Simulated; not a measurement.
# GeBaGaBr, a composed functional: a self-consistent calculation at fixed positions

Program: an electronic-structure code (development build), plane waves with its own PAW datasets. The cell is a known structure type with other elements put in, then strained and with its atoms displaced. It was generated, and needn't be a real material.

## Input

Lengths are in Å, energies in eV and positions fractional. Keys for the starting density, mixing and convergence are left out.

```yaml
crystal:
  lattice:
    - [2.552197, 4.143961, -0.067717]
    - [-2.360554, 4.033316, -0.050203]
    - [-0.020969, -0.081512, 5.550226]
  atoms:
    - { symbol: Ge, position: [0.313407, 0.344604, 0.439847] }
    - { symbol: Ba, position: [9.1e-05, 0.014877, 0.990623] }
    - { symbol: Ga, position: [0.638383, 0.708776, 0.567758] }
    - { symbol: Br, position: [0.62782, 0.714963, 0.895503] }
kpoints:
  mp_grid: { grid: [4, 5, 3], shift: [0.5, 0.5, 0.5] }
magnetization:
  spin_polarized: false
scf:
  occupations: { method: fermi_dirac }
  lower_state_search: "off"
hamiltonian:
  pseudopotentials: { kind: paw }
  xc:
    exchange: { pbe: { weight: 1.0, kappa: 1.022, mu: 0.2183 } }
    correlation: pbe
basis:
  ecutwfc: 420
```

## Result

- Free energy: -16816.2758 eV per cell, -4204.0689 eV per atom (its zero depends on the PAW datasets)
- Energy extrapolated to zero smearing: -16816.2658 eV per cell
- Valence electrons: 44
- k-points at the start of the run: 30
- Spin: not polarised

Electrons near each atom are the smooth valence density's integral over a sphere (radii in Å: Ge 1.40, Ba 1.40, Ga 1.40, Br 1.40). The spheres may overlap, only waves up to 11 Å⁻¹ are summed, and the values aren't ionic charges.

| Atom | Electrons |
|---|---|
| Ge 1 | 12.67 |
| Ba 2 | 7.49 |
| Ga 3 | 12.76 |
| Br 4 | 7.02 |

Long-wave Fourier components of the smooth valence density, as its integral over the cell times exp(-iG·r), in electrons:

| h k l | d, Å | Re | Im |
|---|---|---|---|
| 0 0 1 | 5.548 | -10.8 | 3.76 |
| 1 0 0 | 4.295 | -8.87 | 0.70 |
| 0 1 0 | 4.125 | -4.68 | 4.44 |
| 1 1 0 | 4.084 | -9.28 | -3.15 |
| 1 0 -1 | 3.431 | 19.9 | 6.45 |
| 1 0 1 | 3.363 | 3.53 | 1.78 |
| 1 1 -1 | 3.335 | 4.60 | -2.38 |
| 0 1 -1 | 3.325 | 19.9 | 0.74 |
| 0 1 1 | 3.296 | 2.03 | 2.58 |
| 1 1 1 | 3.245 | 20.5 | -4.33 |
| 0 0 2 | 2.774 | 15.9 | 2.49 |
| 1 -1 0 | 2.454 | 19.3 | 6.26 |
| 2 1 0 | 2.429 | 20.1 | 2.38 |
| 1 0 -2 | 2.353 | -12.4 | -1.97 |

This state isn't known to be the ground state.
